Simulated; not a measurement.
# Pd3InO, PBE: a self-consistent calculation at fixed positions

Program: an electronic-structure code (development build), plane waves with its own PAW datasets. The cell is a known structure type with other elements put in, then strained and with its atoms displaced. It was generated, and needn't be a real material.

## Input

Lengths are in Å, energies in eV and positions fractional. Keys for the starting density, mixing and convergence are left out.

```yaml
crystal:
  lattice:
    - [4.219394, 0.010396, -0.02242]
    - [0.010396, 4.282781, -0.014709]
    - [-0.02242, -0.014709, 4.204901]
  atoms:
    - { symbol: Pd, position: [0.583682, 0.91179, 0.026561] }
    - { symbol: Pd, position: [0.9919, 0.479709, 0.00164] }
    - { symbol: Pd, position: [0.009238, 0.001082, 0.469204] }
    - { symbol: In, position: [0.524147, 0.477987, 0.500755] }
    - { symbol: O, position: [0.996893, 0.949127, 0.008499] }
kpoints:
  mp_grid: { grid: [4, 4, 4], shift: [0.0, 0.0, 0.0] }
magnetization:
  spin_polarized: false
scf:
  occupations: { method: tetrahedron }
  lower_state_search: "off"
hamiltonian:
  pseudopotentials: { kind: paw }
  xc: pbe
basis:
  ecutwfc: 420
```

## Result

- Free energy: -27080.4655 eV per cell, -5416.0931 eV per atom (its zero depends on the PAW datasets)
- Valence electrons: 73
- k-points at the start of the run: 36
- Spin: not polarised

Electrons near each atom are the smooth valence density's integral over a sphere (radii in Å: Pd 1.40, In 1.40, O 0.95). The spheres may overlap, only waves up to 11 Å⁻¹ are summed, and the values aren't ionic charges.

| Atom | Electrons |
|---|---|
| Pd 1 | 17.88 |
| Pd 2 | 17.45 |
| Pd 3 | 17.47 |
| In 4 | 11.43 |
| O 5 | 5.85 |

Long-wave Fourier components of the smooth valence density, as its integral over the cell times exp(-iG·r), in electrons:

| h k l | d, Å | Re | Im |
|---|---|---|---|
| 0 1 0 | 4.283 | 7.53 | 5.87 |
| 1 0 0 | 4.219 | 11.7 | 8.61 |
| 0 0 1 | 4.205 | 9.75 | -5.48 |
| 1 1 0 | 3.013 | 0.04 | -1.88 |
| 0 1 -1 | 3.011 | -2.86 | 11.1 |
| 1 -1 0 | 2.998 | 5.84 | 7.15 |
| 1 0 -1 | 2.994 | 1.11 | 6.91 |
| 0 1 1 | 2.990 | -0.73 | 3.00 |
| 1 0 1 | 2.963 | 2.82 | 4.99 |
| 1 1 -1 | 2.464 | -31.1 | 0.23 |
| 1 -1 -1 | 2.444 | -27.0 | 11.3 |
| 1 -1 1 | 2.438 | -24.4 | 8.99 |
| 1 1 1 | 2.435 | -30.9 | -0.36 |
| 0 2 0 | 2.141 | 27.4 | 12.6 |

This state isn't known to be the ground state.
